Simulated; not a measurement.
# O12Ba4Mo2Mn2, PBEsol +U: a self-consistent calculation at fixed positions

Program: an electronic-structure code (development build), plane waves with its own PAW datasets. The cell is a slab in vacuum. It was generated, and needn't be a real material.

## Input

Lengths are in Å, energies in eV and positions fractional. Keys for the starting density, mixing and convergence are left out.

```yaml
crystal:
  lattice:
    - [5.895739, 0.0, 0.0]
    - [2.952168, 5.200869, 0.0]
    - [0.0, 0.0, 21.066109]
  atoms:
    - { symbol: O, position: [0.032987, 0.553927, 0.195834] }
    - { symbol: O, position: [0.366189, 0.877551, 0.415796] }
    - { symbol: O, position: [0.556445, 0.022994, 0.195384] }
    - { symbol: O, position: [0.900247, 0.348314, 0.417563] }
    - { symbol: O, position: [0.379317, 0.859305, 0.080077] }
    - { symbol: O, position: [0.712157, 0.177435, 0.299059] }
    - { symbol: O, position: [0.851482, 0.380778, 0.078475] }
    - { symbol: O, position: [0.189139, 0.702138, 0.298476] }
    - { symbol: O, position: [0.382413, 0.380603, 0.077237] }
    - { symbol: O, position: [0.715617, 0.704999, 0.300141] }
    - { symbol: O, position: [0.030865, 0.021769, 0.193908] }
    - { symbol: O, position: [0.370492, 0.344182, 0.415955] }
    - { symbol: Ba, position: [0.539814, 0.534857, 0.191941] }
    - { symbol: Ba, position: [0.887602, 0.851254, 0.412346] }
    - { symbol: Ba, position: [0.873744, 0.86832, 0.081046] }
    - { symbol: Ba, position: [0.211569, 0.191331, 0.302035] }
    - { symbol: Mo, position: [0.537811, 0.540765, 0.027528], spin: 2.0 }
    - { symbol: Mo, position: [0.875968, 0.862805, 0.248864], spin: 2.0 }
    - { symbol: Mn, position: [0.211356, 0.197734, 0.13583], spin: 3.0 }
    - { symbol: Mn, position: [0.535469, 0.526715, 0.356771], spin: 3.0 }
kpoints:
  mp_grid: { grid: [4, 4, 1], shift: [0.0, 0.5, 0.0] }
magnetization:
  spin_polarized: true
scf:
  occupations: { method: fermi_dirac }
  lower_state_search: "off"
hamiltonian:
  pseudopotentials: { kind: paw }
  xc: pbesol
  hubbard:
    projectors: all-electron-ortho-atomic
    sites:
      - { species: Mn, l: d, u_eff: 4.55 }
      - { species: Mo, l: d, u_eff: 2.65 }
basis:
  ecutwfc: 420
```

## Result

- Free energy: -47709.8331 eV per cell, -2385.4917 eV per atom (its zero depends on the PAW datasets)
- Valence electrons: 170
- Spin: collinear
- Total spin moment of the cell: about 10.0 μB

Electrons near each atom are the smooth valence density's integral over a sphere (radii in Å: O 0.95, Ba 1.40, Mo 1.40, Mn 1.40). The spheres may overlap, only waves up to 11 Å⁻¹ are summed, and the values aren't ionic charges. The spin moments are the program's own, from other spheres that don't overlap.

| Atom | Electrons | Spin moment, μB |
|---|---|---|
| O 1 | 5.65 | 0.01 |
| O 2 | 5.35 | -0.72 |
| O 3 | 5.65 | 0.01 |
| O 4 | 5.33 | -0.80 |
| O 5 | 5.62 | 0.01 |
| O 6 | 5.65 | -0.01 |
| O 7 | 5.63 | 0.01 |
| O 8 | 5.68 | 0.00 |
| O 9 | 5.63 | 0.01 |
| O 10 | 5.65 | -0.01 |
| O 11 | 5.65 | 0.01 |
| O 12 | 5.35 | -0.71 |
| Ba 13 | 7.36 | 0.00 |
| Ba 14 | 7.32 | 0.01 |
| Ba 15 | 7.33 | 0.01 |
| Ba 16 | 7.36 | 0.00 |
| Mo 17 | 12.90 | 1.30 |
| Mo 18 | 13.42 | 0.07 |
| Mn 19 | 14.08 | 4.14 |
| Mn 20 | 14.04 | 3.96 |

Long-wave Fourier components of the smooth valence density, as its integral over the cell times exp(-iG·r), in electrons:

| h k l | d, Å | Re | Im |
|---|---|---|---|
| 0 0 1 | 21.066 | 15.5 | -119 |
| 0 0 2 | 10.533 | -20.5 | -5.57 |
| 0 0 3 | 7.022 | 12.1 | -30.7 |
| 0 0 4 | 5.266 | -15.4 | -9.74 |
| 0 1 0 | 5.201 | -9.81 | 3.61 |
| 1 1 0 | 5.131 | 9.41 | -3.25 |
| 1 0 0 | 5.127 | -10.4 | 1.86 |
| 0 1 1 | 5.049 | 1.21 | -4.68 |
| 0 1 -1 | 5.049 | -5.54 | -3.93 |
| 1 1 1 | 4.985 | 1.82 | -7.78 |
| 1 1 -1 | 4.985 | -4.70 | -4.65 |
| 1 0 1 | 4.982 | -1.24 | -4.53 |
| 1 0 -1 | 4.982 | -5.10 | -4.80 |
| 0 1 2 | 4.663 | -25.3 | -15.4 |

This state isn't known to be the ground state.
